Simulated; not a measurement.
# Y4Rh4Pb2, r2SCAN: a self-consistent calculation at fixed positions

Program: an electronic-structure code (development build), plane waves with its own PAW datasets. The cell is a known structure type with other elements put in, at an estimated volume. It was generated, and needn't be a real material.

## Input

Lengths are in Å, energies in eV and positions fractional. Keys for the starting density, mixing and convergence are left out.

```yaml
crystal:
  lattice:
    - [7.74363, 0.0, 0.0]
    - [0.0, 7.74363, 0.0]
    - [0.0, 0.0, 3.686197]
  atoms:
    - { symbol: "Y", position: [0.1734, 0.6734, 0.5] }
    - { symbol: "Y", position: [0.3266, 0.1734, 0.5] }
    - { symbol: "Y", position: [0.8266, 0.3266, 0.5] }
    - { symbol: "Y", position: [0.6734, 0.8266, 0.5] }
    - { symbol: Rh, position: [0.3749, 0.8749, 0.0] }
    - { symbol: Rh, position: [0.1251, 0.3749, 0.0] }
    - { symbol: Rh, position: [0.6251, 0.1251, 0.0] }
    - { symbol: Rh, position: [0.8749, 0.6251, 0.0] }
    - { symbol: Pb, position: [0.0, 0.0, 0.0] }
    - { symbol: Pb, position: [0.5, 0.5, 0.0] }
kpoints:
  mp_grid: { grid: [3, 3, 5], shift: [0.5, 0.5, 0.0] }
magnetization:
  spin_polarized: false
scf:
  occupations: { method: fermi_dirac, width: 0.1366 }
  lower_state_search: "off"
hamiltonian:
  pseudopotentials: { kind: paw }
  xc: r2scan
basis:
  ecutwfc: 500
```

## Result

- Free energy: -64949.3559 eV per cell, -6494.9356 eV per atom (its zero depends on the PAW datasets)
- Energy extrapolated to zero smearing: -64949.1435 eV per cell
- Valence electrons: 140
- k-points at the start of the run: 9
- Spin: not polarised

Electrons near each atom are the smooth valence density's integral over a sphere (radii in Å: Y 1.40, Rh 1.40, Pb 1.40). The spheres may overlap, only waves up to 11 Å⁻¹ are summed, and the values aren't ionic charges.

| Atom | Electrons |
|---|---|
| Y 1 | 8.90 |
| Y 2 | 8.90 |
| Y 3 | 8.90 |
| Y 4 | 8.90 |
| Rh 5 | 16.32 |
| Rh 6 | 16.32 |
| Rh 7 | 16.32 |
| Rh 8 | 16.32 |
| Pb 9 | 12.11 |
| Pb 10 | 12.11 |

Long-wave Fourier components of the smooth valence density, as its integral over the cell times exp(-iG·r), in electrons:

| h k l | d, Å | Re | Im |
|---|---|---|---|
| 1 1 0 | 5.476 | -14.1 | 0.00 |
| 1 -1 0 | 5.476 | -14.1 | 0.00 |
| 0 2 0 | 3.872 | 3.27 | 0.00 |
| 2 0 0 | 3.872 | 3.27 | 0.00 |
| 0 0 1 | 3.686 | 42.4 | 0.00 |
| 1 2 0 | 3.463 | 16.4 | 0.00 |
| 1 -2 0 | 3.463 | -16.4 | 0.00 |
| 2 1 0 | 3.463 | -16.4 | 0.00 |
| 2 -1 0 | 3.463 | 16.4 | 0.00 |
| 1 1 1 | 3.058 | -1.90 | 0.00 |
| 1 1 -1 | 3.058 | -1.90 | 0.00 |
| 1 -1 1 | 3.058 | -1.90 | 0.00 |
| 1 -1 -1 | 3.058 | -1.90 | 0.00 |
| 2 2 0 | 2.738 | 19.7 | 0.00 |

This state isn't known to be the ground state.
